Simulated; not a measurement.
# Ta5Sb4, PBE with spin-orbit coupling: a self-consistent calculation at fixed positions

Program: an electronic-structure code (development build), plane waves with its own PAW datasets. The cell is strained, with displaced atoms. It was generated, and needn't be a real material.

## Input

Lengths are in Å, energies in eV and positions fractional. Keys for the starting density, mixing and convergence are left out.

```yaml
crystal:
  lattice:
    - [-0.066257, -0.008251, 3.490092]
    - [5.139343, -5.098363, 1.661245]
    - [5.155069, 5.047832, -1.852687]
  atoms:
    - { symbol: Ta, position: [0.025867, 0.009117, 0.023672] }
    - { symbol: Ta, position: [0.286161, 0.075499, 0.688049] }
    - { symbol: Ta, position: [0.358675, 0.351086, 0.076371] }
    - { symbol: Ta, position: [0.663391, 0.936902, 0.314005] }
    - { symbol: Ta, position: [0.616461, 0.680834, 0.95567] }
    - { symbol: Sb, position: [0.102382, 0.239007, 0.339984] }
    - { symbol: Sb, position: [0.248245, 0.634753, 0.239845] }
    - { symbol: Sb, position: [0.896564, 0.768077, 0.630263] }
    - { symbol: Sb, position: [0.670493, 0.362286, 0.748117] }
kpoints:
  mp_grid: { grid: [6, 3, 3], shift: [0.5, 0.0, 0.5] }
magnetization:
  noncollinear: true
  spin_orbit: true
scf:
  occupations: { method: methfessel_paxton, width: 0.0531 }
hamiltonian:
  pseudopotentials: { kind: paw_fr }
  xc: pbe
basis:
  ecutwfc: 420
```

## Result

- Free energy: -75720.7362 eV per cell, -8413.4151 eV per atom (its zero depends on the PAW datasets)
- Energy extrapolated to zero smearing: -75720.7362 eV per cell
- Valence electrons: 125
- k-points at the start of the run: 27
- Spin: spinor wavefunctions, with every site's spin moment under 0.01 μB

Electrons near each atom are the smooth valence density's integral over a sphere (radii in Å: Ta 1.40, Sb 1.40). The spheres may overlap, only waves up to 11 Å⁻¹ are summed, and the values aren't ionic charges.

| Atom | Electrons |
|---|---|
| Ta 1 | 11.29 |
| Ta 2 | 11.23 |
| Ta 3 | 11.50 |
| Ta 4 | 11.45 |
| Ta 5 | 11.30 |
| Sb 6 | 13.54 |
| Sb 7 | 13.63 |
| Sb 8 | 13.34 |
| Sb 9 | 13.35 |

Long-wave Fourier components of the smooth valence density, as its integral over the cell times exp(-iG·r), in electrons:

| h k l | d, Å | Re | Im |
|---|---|---|---|
| 0 1 0 | 7.258 | 5.33 | -0.52 |
| 0 0 1 | 7.185 | 7.91 | -5.29 |
| 0 1 1 | 5.144 | -7.52 | 0.48 |
| 0 1 -1 | 5.069 | -9.04 | -0.10 |
| 0 2 0 | 3.629 | -12.2 | 0.73 |
| 0 0 2 | 3.593 | -17.5 | -7.06 |
| 1 0 -1 | 3.342 | 9.51 | 1.14 |
| 1 1 -1 | 3.304 | 4.23 | -5.86 |
| 1 0 0 | 3.293 | 2.44 | -3.98 |
| 1 1 0 | 3.266 | -1.16 | 1.89 |
| 0 2 1 | 3.259 | 1.91 | -2.62 |
| 0 1 2 | 3.239 | 10.8 | 6.39 |
| 0 2 -1 | 3.220 | 15.2 | 0.05 |
| 0 1 -2 | 3.201 | -1.33 | 5.21 |

This state isn't known to be the ground state.
